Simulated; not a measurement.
# Sm2B2Pd6, r2SCAN +U: a self-consistent calculation at fixed positions

Program: an electronic-structure code (development build), plane waves with its own PAW datasets. The cell matches entry 1511297 of the Crystallography Open Database, at 1.019 times its volume per atom.

## Input

Lengths are in Å, energies in eV and positions fractional. Keys for the starting density, mixing and convergence are left out.

```yaml
crystal:
  lattice:
    - [4.18218882, 0.0, 0.0]
    - [0.0, 8.36437765, 0.0]
    - [0.0, 0.0, 4.18218882]
  atoms:
    - { symbol: Sm, position: [0.0, 0.0, 0.0], spin: 5.0 }
    - { symbol: Sm, position: [0.0, 0.5, 0.0], spin: -5.0 }
    - { symbol: B, position: [0.5, 0.25, 0.5] }
    - { symbol: B, position: [0.5, 0.75, 0.5] }
    - { symbol: Pd, position: [0.0, 0.25, 0.5], spin: 1.0 }
    - { symbol: Pd, position: [0.0, 0.75, 0.5], spin: -1.0 }
    - { symbol: Pd, position: [0.5, 0.0, 0.5], spin: 1.0 }
    - { symbol: Pd, position: [0.5, 0.5, 0.5], spin: -1.0 }
    - { symbol: Pd, position: [0.5, 0.25, 0.0], spin: 1.0 }
    - { symbol: Pd, position: [0.5, 0.75, 0.0], spin: -1.0 }
kpoints:
  mp_grid: { grid: [4, 2, 4], shift: [0.0, 0.5, 0.0] }
magnetization:
  spin_polarized: true
scf:
  occupations: { method: fermi_dirac }
hamiltonian:
  pseudopotentials: { kind: paw }
  xc: r2scan
  hubbard:
    projectors: all-electron-ortho-atomic
    sites:
      - { species: Pd, l: d, u_eff: 1.82 }
      - { species: Sm, l: f, u_eff: 5.43 }
basis:
  ecutwfc: 500
```

## Result

- Free energy: -58743.3907 eV per cell, -5874.3391 eV per atom (its zero depends on the PAW datasets)
- Energy extrapolated to zero smearing: -58743.2898 eV per cell
- Valence electrons: 146
- k-points at the start of the run: 16 (the crystal's symmetry wasn't imposed)
- Spin: collinear
- Total spin moment of the cell: about 0.0 μB

Electrons near each atom are the smooth valence density's integral over a sphere (radii in Å: Sm 1.40, B 1.15, Pd 1.40). The spheres may overlap, only waves up to 11 Å⁻¹ are summed, and the values aren't ionic charges. The spin moments are the program's own, from other spheres that don't overlap.

| Atom | Electrons | Spin moment, μB |
|---|---|---|
| Sm 1 | 14.01 | 5.84 |
| Sm 2 | 14.01 | -5.84 |
| B 3 | 3.32 | 0.00 |
| B 4 | 3.32 | 0.00 |
| Pd 5 | 17.69 | 0.00 |
| Pd 6 | 17.69 | 0.00 |
| Pd 7 | 17.69 | -0.02 |
| Pd 8 | 17.69 | 0.02 |
| Pd 9 | 17.69 | 0.00 |
| Pd 10 | 17.69 | 0.00 |

Long-wave Fourier components of the smooth valence density, as its integral over the cell times exp(-iG·r), in electrons:

| h k l | d, Å | Re | Im |
|---|---|---|---|
| 0 2 0 | 4.182 | -9.76 | 0.00 |
| 0 0 1 | 4.182 | -9.73 | 0.00 |
| 1 0 0 | 4.182 | -9.73 | 0.00 |
| 0 2 1 | 2.957 | -3.08 | 0.00 |
| 0 2 -1 | 2.957 | -3.08 | 0.00 |
| 1 2 0 | 2.957 | -3.08 | 0.00 |
| 1 -2 0 | 2.957 | -3.08 | 0.00 |
| 1 0 1 | 2.957 | -3.05 | 0.00 |
| 1 0 -1 | 2.957 | -3.03 | 0.00 |
| 1 2 1 | 2.415 | 69.2 | 0.00 |
| 1 2 -1 | 2.415 | 69.2 | 0.00 |
| 1 -2 1 | 2.415 | 69.2 | 0.00 |
| 1 -2 -1 | 2.415 | 69.2 | 0.00 |
| 0 4 0 | 2.091 | 59.8 | 0.00 |

This state isn't known to be the ground state. An open f shell has many self-consistent states, and a run often ends in a higher one.
